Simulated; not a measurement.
# Au4Pb2P4, r2SCAN: a self-consistent calculation at fixed positions

Program: an electronic-structure code (development build), plane waves with its own PAW datasets. The cell is disordered. It was generated, and needn't be a real material.

## Input

Lengths are in Å, energies in eV and positions fractional. Keys for the starting density, mixing and convergence are left out.

```yaml
crystal:
  lattice:
    - [5.969999, -0.21879, 0.574478]
    - [-0.517537, 6.660544, 0.161975]
    - [0.344229, 0.889787, 5.676755]
  atoms:
    - { symbol: Au, position: [0.627085, 0.356086, 0.194571] }
    - { symbol: Au, position: [0.41858, 0.717594, 0.307937] }
    - { symbol: Au, position: [0.141253, 0.297894, 0.148562] }
    - { symbol: Au, position: [0.815721, 0.14135, 0.807479] }
    - { symbol: Pb, position: [0.538299, 0.740454, 0.785145] }
    - { symbol: Pb, position: [0.994161, 0.722949, 0.088795] }
    - { symbol: P, position: [0.782342, 0.992219, 0.351213] }
    - { symbol: P, position: [0.002354, 0.747521, 0.592237] }
    - { symbol: P, position: [0.235894, 0.379205, 0.654688] }
    - { symbol: P, position: [0.327509, 0.049497, 0.514259] }
kpoints:
  mp_grid: { grid: [3, 3, 3], shift: [0.0, 0.5, 0.0] }
magnetization:
  spin_polarized: false
scf:
  occupations: { method: fermi_dirac }
  lower_state_search: "off"
hamiltonian:
  pseudopotentials: { kind: paw }
  xc: r2scan
basis:
  ecutwfc: 500
```

## Result

- Free energy: -79527.6508 eV per cell, -7952.7651 eV per atom (its zero depends on the PAW datasets)
- Energy extrapolated to zero smearing: -79527.5738 eV per cell
- Valence electrons: 124
- k-points at the start of the run: 14
- Spin: not polarised

Electrons near each atom are the smooth valence density's integral over a sphere (radii in Å: Au 1.40, Pb 1.40, P 1.39). The spheres may overlap, only waves up to 11 Å⁻¹ are summed, and the values aren't ionic charges.

| Atom | Electrons |
|---|---|
| Au 1 | 17.73 |
| Au 2 | 17.83 |
| Au 3 | 17.71 |
| Au 4 | 17.69 |
| Pb 5 | 12.02 |
| Pb 6 | 11.99 |
| P 7 | 4.28 |
| P 8 | 4.31 |
| P 9 | 4.14 |
| P 10 | 4.23 |

Long-wave Fourier components of the smooth valence density, as its integral over the cell times exp(-iG·r), in electrons:

| h k l | d, Å | Re | Im |
|---|---|---|---|
| 0 1 0 | 6.516 | -6.20 | -2.33 |
| 1 0 0 | 5.877 | -5.45 | 5.84 |
| 0 0 1 | 5.586 | 16.4 | -21.0 |
| 0 1 1 | 4.715 | -9.02 | 8.62 |
| 1 -1 0 | 4.705 | -1.37 | 24.8 |
| 1 0 1 | 4.446 | -2.40 | 14.2 |
| 1 1 0 | 4.088 | 17.0 | -5.50 |
| 0 1 -1 | 3.886 | -3.66 | -30.5 |
| 1 1 1 | 3.757 | -3.93 | 3.98 |
| 1 0 -1 | 3.741 | 27.6 | 0.64 |
| 1 -1 -1 | 3.603 | 15.7 | 0.61 |
| 1 -1 1 | 3.594 | -11.7 | -4.31 |
| 0 2 0 | 3.258 | -41.2 | -0.59 |
| 0 2 1 | 3.086 | 8.69 | 15.9 |

This state isn't known to be the ground state.
